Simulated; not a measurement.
# GeRbI3, r2SCAN: a self-consistent calculation at fixed positions

Program: an electronic-structure code (development build), plane waves with its own PAW datasets. The cell is strained, with displaced atoms. It was generated, and needn't be a real material. It carries a charge of -1 e.

## Input

Lengths are in Å, energies in eV and positions fractional. Keys for the starting density, mixing and convergence are left out.

```yaml
crystal:
  lattice:
    - [5.822341, -0.016171, -0.014639]
    - [-0.016171, 5.80406, 0.017253]
    - [-0.014639, 0.017253, 5.777704]
  atoms:
    - { symbol: Ge, position: [0.050219, 0.043138, 0.025382], spin: 0.2 }
    - { symbol: Rb, position: [0.508908, 0.524949, 0.542706], spin: 0.2 }
    - { symbol: I, position: [0.516445, 0.00505, 0.95371], spin: 0.2 }
    - { symbol: I, position: [0.984491, 0.415828, 0.95789], spin: 0.2 }
    - { symbol: I, position: [0.118115, 0.059017, 0.504084], spin: 0.2 }
kpoints:
  mp_grid: { grid: [3, 3, 3], shift: [0.0, 0.0, 0.0] }
magnetization:
  spin_polarized: true
scf:
  occupations: { method: fermi_dirac, width: 0.0218 }
hamiltonian:
  pseudopotentials: { kind: paw }
  xc: r2scan
basis:
  ecutwfc: 500
total_charge: -1.0
```

## Result

- Free energy: -30159.5049 eV per cell, -6031.9010 eV per atom (its zero depends on the PAW datasets)
- Energy extrapolated to zero smearing: -30159.5025 eV per cell
- Valence electrons: 75
- k-points at the start of the run: 14
- Spin: collinear
- Total spin moment of the cell: about 0.5 μB

Electrons near each atom are the smooth valence density's integral over a sphere (radii in Å: Ge 1.40, Rb 1.40, I 1.40). The spheres may overlap, only waves up to 11 Å⁻¹ are summed, and the values aren't ionic charges. The spin moments are the program's own, from other spheres that don't overlap.

| Atom | Electrons | Spin moment, μB |
|---|---|---|
| Ge 1 | 13.25 | 0.10 |
| Rb 2 | 7.47 | 0.01 |
| I 3 | 15.21 | 0.01 |
| I 4 | 15.39 | 0.00 |
| I 5 | 15.22 | 0.05 |

Long-wave Fourier components of the smooth valence density, as the integral over the cell of the density times exp(-iG·r), in electrons:

| h k l | d, Å | Re | Im |
|---|---|---|---|
| 1 0 0 | 5.822 | 15.7 | -10.4 |
| 0 1 0 | 5.804 | 20.9 | -15.3 |
| 0 0 1 | 5.778 | 19.0 | 8.23 |
| 1 -1 0 | 4.122 | 4.53 | 1.61 |
| 1 0 -1 | 4.111 | 7.84 | 10.6 |
| 0 1 1 | 4.107 | 7.01 | -7.79 |
| 1 1 0 | 4.099 | -2.31 | -24.3 |
| 1 0 1 | 4.091 | 5.54 | 4.00 |
| 0 1 -1 | 4.082 | 4.64 | -3.49 |
| 1 -1 -1 | 3.368 | -23.6 | 14.3 |
| 1 1 1 | 3.344 | -19.1 | -4.91 |
| 1 -1 1 | 3.343 | -26.5 | 2.39 |
| 1 1 -1 | 3.342 | -20.9 | 5.98 |
| 2 0 0 | 2.911 | 31.9 | -16.0 |

This state isn't known to be the ground state.
